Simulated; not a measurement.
# La2Sn2Se4O2, PBE: a self-consistent calculation at fixed positions

Program: an electronic-structure code (development build), plane waves with its own PAW datasets. The cell is a known structure type with other elements put in, then strained and with its atoms displaced. It was generated, and needn't be a real material.

## Input

Lengths are in Å, energies in eV and positions fractional. Keys for the starting density, mixing and convergence are left out.

```yaml
crystal:
  lattice:
    - [4.221724, 0.01323, -0.014602]
    - [0.013267, 4.198562, 0.003288]
    - [-0.045544, 0.010225, 13.121883]
  atoms:
    - { symbol: La, position: [0.284776, 0.232506, 0.099692] }
    - { symbol: La, position: [0.720559, 0.746547, 0.90117] }
    - { symbol: Sn, position: [0.255977, 0.26563, 0.605671] }
    - { symbol: Sn, position: [0.749343, 0.751326, 0.390199] }
    - { symbol: Se, position: [0.272177, 0.244585, 0.406712] }
    - { symbol: Se, position: [0.759783, 0.750003, 0.585407] }
    - { symbol: Se, position: [0.243358, 0.2339, 0.792437] }
    - { symbol: Se, position: [0.744732, 0.747024, 0.208473] }
    - { symbol: O, position: [0.749551, 0.270703, 0.995656] }
    - { symbol: O, position: [0.232774, 0.753811, 0.996331] }
kpoints:
  mp_grid: { grid: [4, 4, 2], shift: [0.5, 0.5, 0.5] }
magnetization:
  spin_polarized: false
scf:
  occupations: { method: fermi_dirac }
  lower_state_search: "off"
hamiltonian:
  pseudopotentials: { kind: paw }
  xc: pbe
basis:
  ecutwfc: 420
```

## Result

- Free energy: -47570.4150 eV per cell, -4757.0415 eV per atom (its zero depends on the PAW datasets)
- Energy extrapolated to zero smearing: -47570.3450 eV per cell
- Valence electrons: 126
- k-points at the start of the run: 16
- Spin: not polarised

Electrons near each atom are the smooth valence density's integral over a sphere (radii in Å: La 1.40, Sn 1.40, Se 1.40, O 0.95). The spheres may overlap, only waves up to 11 Å⁻¹ are summed, and the values aren't ionic charges.

| Atom | Electrons |
|---|---|
| La 1 | 8.15 |
| La 2 | 8.19 |
| Sn 3 | 12.21 |
| Sn 4 | 12.26 |
| Se 5 | 15.05 |
| Se 6 | 15.06 |
| Se 7 | 15.10 |
| Se 8 | 15.16 |
| O 9 | 5.64 |
| O 10 | 5.63 |

Long-wave Fourier components of the smooth valence density, as its integral over the cell times exp(-iG·r), in electrons:

| h k l | d, Å | Re | Im |
|---|---|---|---|
| 0 0 1 | 13.122 | -10.7 | -0.68 |
| 0 0 2 | 6.561 | 9.48 | 1.49 |
| 0 0 3 | 4.374 | 0.34 | 1.59 |
| 1 0 0 | 4.222 | -3.28 | 0.17 |
| 0 1 0 | 4.199 | 0.58 | 0.19 |
| 1 0 -1 | 4.027 | -17.1 | -2.46 |
| 1 0 1 | 4.011 | 16.6 | 1.99 |
| 0 1 1 | 4.001 | 17.0 | -0.04 |
| 0 1 -1 | 3.997 | -16.1 | -0.27 |
| 1 0 -2 | 3.561 | -6.64 | 1.93 |
| 1 0 2 | 3.539 | 5.46 | -0.58 |
| 0 1 2 | 3.539 | 4.82 | 2.00 |
| 0 1 -2 | 3.534 | -7.43 | -0.77 |
| 0 0 4 | 3.280 | -16.2 | -1.32 |

This state isn't known to be the ground state.
